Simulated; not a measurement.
# Ba2Fe4S6, RPBE: a self-consistent calculation at fixed positions

Program: an electronic-structure code (development build), plane waves with its own PAW datasets. The cell is a slab in vacuum. It was generated, and needn't be a real material.

## Input

Lengths are in Å, energies in eV and positions fractional. Keys for the starting density, mixing and convergence are left out.

```yaml
crystal:
  lattice:
    - [8.719641, 0.0, 0.0]
    - [-1.258718, -6.918684, 0.0]
    - [0.0, 0.0, 11.220039]
  atoms:
    - { symbol: Ba, position: [0.427351, 0.220958, 0.266496] }
    - { symbol: Ba, position: [0.032041, 0.581133, 0.309512] }
    - { symbol: Fe, position: [0.610502, 0.800766, 0.228596] }
    - { symbol: Fe, position: [0.013116, 0.143437, 0.154086] }
    - { symbol: Fe, position: [0.833484, 0.072485, 0.349436] }
    - { symbol: Fe, position: [0.828302, 0.812446, 0.052835] }
    - { symbol: S, position: [0.332055, 0.797822, 0.222246] }
    - { symbol: S, position: [0.07639, 0.084266, 0.354157] }
    - { symbol: S, position: [0.687706, 0.564088, 0.114493] }
    - { symbol: S, position: [0.110374, 0.380162, 0.048271] }
    - { symbol: S, position: [0.091501, 0.897073, 0.054203] }
    - { symbol: S, position: [0.727764, 0.066773, 0.148576] }
kpoints:
  mp_grid: { grid: [2, 3, 1], shift: [0.0, 0.5, 0.0] }
magnetization:
  spin_polarized: false
scf:
  occupations: { method: methfessel_paxton, width: 0.0645 }
  lower_state_search: "off"
hamiltonian:
  pseudopotentials: { kind: paw }
  xc: rpbe
basis:
  ecutwfc: 420
```

## Result

- Free energy: -35294.4522 eV per cell, -2941.2044 eV per atom (its zero depends on the PAW datasets)
- Energy extrapolated to zero smearing: -35294.4507 eV per cell
- Valence electrons: 120
- k-points at the start of the run: 4
- Spin: not polarised

Electrons near each atom are the smooth valence density's integral over a sphere (radii in Å: Ba 1.40, Fe 1.40, S 1.32). The spheres may overlap, only waves up to 11 Å⁻¹ are summed, and the values aren't ionic charges.

| Atom | Electrons |
|---|---|
| Ba 1 | 7.33 |
| Ba 2 | 7.32 |
| Fe 3 | 15.63 |
| Fe 4 | 15.90 |
| Fe 5 | 15.53 |
| Fe 6 | 15.77 |
| S 7 | 5.24 |
| S 8 | 5.42 |
| S 9 | 5.42 |
| S 10 | 5.23 |
| S 11 | 5.22 |
| S 12 | 5.42 |

Long-wave Fourier components of the smooth valence density, as its integral over the cell times exp(-iG·r), in electrons:

| h k l | d, Å | Re | Im |
|---|---|---|---|
| 0 0 1 | 11.220 | 28.6 | -85.2 |
| 1 0 0 | 8.579 | 27.2 | 26.3 |
| 0 1 0 | 6.919 | 34.0 | 7.80 |
| 1 0 1 | 6.815 | 27.0 | -3.55 |
| 1 0 -1 | 6.815 | -7.42 | 19.0 |
| 1 -1 0 | 5.929 | 27.7 | 30.5 |
| 0 1 1 | 5.889 | 4.58 | -12.1 |
| 0 1 -1 | 5.889 | 0.11 | 38.8 |
| 0 0 2 | 5.610 | -23.3 | -18.2 |
| 1 -1 1 | 5.242 | 45.7 | -14.4 |
| 1 -1 -1 | 5.242 | -7.27 | 13.6 |
| 1 1 0 | 4.968 | -3.13 | 1.00 |
| 1 0 2 | 4.695 | 20.1 | -1.59 |
| 1 0 -2 | 4.695 | 11.2 | 2.49 |

This state isn't known to be the ground state.
